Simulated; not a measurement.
# Pr4Se3N4, PBE: a self-consistent calculation at fixed positions

Program: an electronic-structure code (development build), plane waves with its own PAW datasets. The cell is a slab in vacuum. It was generated, and needn't be a real material.

## Input

Lengths are in Å, energies in eV and positions fractional. Keys for the starting density, mixing and convergence are left out.

```yaml
crystal:
  lattice:
    - [6.806863, 0.0, 0.0]
    - [1.314525, -3.897682, 0.0]
    - [0.0, 0.0, 23.74843521]
  atoms:
    - { symbol: Pr, position: [0.986343, 0.008425, 0.35863083] }
    - { symbol: Pr, position: [0.023043, 0.99547, 0.54633196] }
    - { symbol: Pr, position: [0.345446, 0.328127, 0.64103701] }
    - { symbol: Pr, position: [0.357577, 0.317924, 0.44606968] }
    - { symbol: Se, position: [0.689708, 0.654904, 0.59745871] }
    - { symbol: Se, position: [0.690223, 0.658144, 0.49166417] }
    - { symbol: Se, position: [0.611998, 0.708913, 0.35791832] }
    - { symbol: "N", position: [0.155206, 0.918135, 0.64208168] }
    - { symbol: "N", position: [0.170064, 0.933611, 0.45047725] }
    - { symbol: "N", position: [0.157827, 0.416461, 0.35991386] }
    - { symbol: "N", position: [0.22021, 0.380115, 0.54581134] }
kpoints:
  mp_grid: { grid: [3, 5, 1], shift: [0.0, 0.5, 0.0] }
magnetization:
  spin_polarized: true
scf:
  occupations: { method: fermi_dirac }
hamiltonian:
  pseudopotentials: { kind: paw }
  xc: pbe
efield:
  axis: 3
  dipole_correction: true
  amplitude: -0.296
basis:
  ecutwfc: 420
```

## Result

- Free energy: -45691.7879 eV per cell, -4153.7989 eV per atom (its zero depends on the PAW datasets)
- Energy extrapolated to zero smearing: -45691.4755 eV per cell
- Valence electrons: 120
- k-points at the start of the run: 8
- Spin: collinear
- Total spin moment of the cell: about 4.0 μB

Electrons near each atom are the smooth valence density's integral over a sphere (radii in Å: Pr 1.40, Se 1.40, N 1.02). The spheres may overlap, only waves up to 11 Å⁻¹ are summed, and the values aren't ionic charges. The spin moments are the program's own, from other spheres that don't overlap.

| Atom | Electrons | Spin moment, μB |
|---|---|---|
| Pr 1 | 10.41 | 1.39 |
| Pr 2 | 10.42 | 1.27 |
| Pr 3 | 10.45 | 1.59 |
| Pr 4 | 10.41 | 1.22 |
| Se 5 | 14.97 | -0.07 |
| Se 6 | 14.91 | -0.06 |
| Se 7 | 14.84 | -0.18 |
| N 8 | 4.62 | -0.32 |
| N 9 | 4.69 | -0.28 |
| N 10 | 4.64 | -0.39 |
| N 11 | 4.68 | -0.24 |

Long-wave Fourier components of the smooth valence density, as its integral over the cell times exp(-iG·r), in electrons:

| h k l | d, Å | Re | Im |
|---|---|---|---|
| 0 0 1 | 23.748 | -95.2 | -4.69 |
| 0 0 2 | 11.874 | 38.4 | 3.27 |
| 0 0 3 | 7.916 | 12.0 | 4.22 |
| 1 0 0 | 6.450 | -5.11 | 2.37 |
| 1 0 1 | 6.224 | 9.14 | -4.68 |
| 1 0 -1 | 6.224 | -1.53 | -1.53 |
| 0 0 4 | 5.937 | -27.9 | -11.3 |
| 1 0 2 | 5.668 | -3.49 | 4.52 |
| 1 0 -2 | 5.668 | 2.13 | 4.04 |
| 1 0 3 | 5.000 | -9.80 | 0.30 |
| 1 0 -3 | 5.000 | 4.97 | -8.43 |
| 0 0 5 | 4.750 | 10.7 | 10.6 |
| 1 0 4 | 4.368 | 20.5 | -7.61 |
| 1 0 -4 | 4.368 | -13.3 | 12.1 |

This state isn't known to be the ground state. An open f shell has many self-consistent states, and a run often ends in a higher one.
